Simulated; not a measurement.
# PrBa2Co2S5, a composed functional: a self-consistent calculation at fixed positions

Program: an electronic-structure code (development build), plane waves with its own PAW datasets. The cell is a known structure type with other elements put in, at an estimated volume. It was generated, and needn't be a real material.

## Input

Lengths are in Å, energies in eV and positions fractional. Keys for the starting density, mixing and convergence are left out.

```yaml
crystal:
  lattice:
    - [0.0, 4.08821656, 0.0]
    - [6.73519217, -2.04410828, 0.0]
    - [-2.67779742, 2.04410828, -8.35921485]
  atoms:
    - { symbol: Pr, position: [0.0, 0.0, 0.0] }
    - { symbol: Ba, position: [0.17549, 0.65858, 0.3076] }
    - { symbol: Ba, position: [0.82451, 0.34142, 0.6924] }
    - { symbol: Co, position: [0.55513, 0.81054, 0.70028] }
    - { symbol: Co, position: [0.44487, 0.18946, 0.29972] }
    - { symbol: S, position: [0.14893, 0.9839, 0.68604] }
    - { symbol: S, position: [0.85107, 0.0161, 0.31396] }
    - { symbol: S, position: [0.38445, 0.70392, 0.93502] }
    - { symbol: S, position: [0.61555, 0.29608, 0.06498] }
    - { symbol: S, position: [0.5, 0.5, 0.5] }
kpoints:
  mp_grid: { grid: [5, 3, 2], shift: [0.0, 0.0, 0.0] }
magnetization:
  spin_polarized: false
scf:
  occupations: { method: fermi_dirac }
  lower_state_search: standard
hamiltonian:
  pseudopotentials: { kind: paw }
  xc: { exchange: r2scan, correlation: pbesol }
basis:
  ecutwfc: 500
```

## Result

- Free energy: -33737.1506 eV per cell, -3373.7151 eV per atom (its zero depends on the PAW datasets)
- Energy extrapolated to zero smearing: -33736.9065 eV per cell
- Valence electrons: 97
- k-points at the start of the run: 16
- Spin: not polarised

Electrons near each atom are the smooth valence density's integral over a sphere (radii in Å: Pr 1.40, Ba 1.40, Co 1.39, S 1.32). The spheres may overlap, only waves up to 11 Å⁻¹ are summed, and the values aren't ionic charges.

| Atom | Electrons |
|---|---|
| Pr 1 | 10.44 |
| Ba 2 | 7.38 |
| Ba 3 | 7.38 |
| Co 4 | 16.58 |
| Co 5 | 16.58 |
| S 6 | 5.45 |
| S 7 | 5.45 |
| S 8 | 5.42 |
| S 9 | 5.42 |
| S 10 | 5.55 |

Long-wave Fourier components of the smooth valence density, as its integral over the cell times exp(-iG·r), in electrons:

| h k l | d, Å | Re | Im |
|---|---|---|---|
| 0 0 1 | 8.359 | -4.27 | 0.00 |
| 0 1 0 | 6.414 | 16.1 | 0.00 |
| 0 1 -1 | 6.059 | 28.8 | 0.00 |
| 0 1 1 | 4.472 | -14.6 | 0.00 |
| 0 0 2 | 4.180 | -19.3 | 0.00 |
| 0 1 -2 | 4.124 | -11.9 | 0.00 |
| 1 0 0 | 3.874 | -19.3 | 0.00 |
| 1 -1 1 | 3.874 | -19.3 | 0.00 |
| 1 0 1 | 3.718 | 1.03 | 0.00 |
| 1 -1 0 | 3.718 | 1.03 | 0.00 |
| 0 2 -1 | 3.356 | 27.2 | 0.00 |
| 1 0 -1 | 3.341 | 19.1 | 0.00 |
| 1 -1 2 | 3.341 | 19.1 | 0.00 |
| 0 2 0 | 3.207 | -11.9 | 0.00 |

This state isn't known to be the ground state.
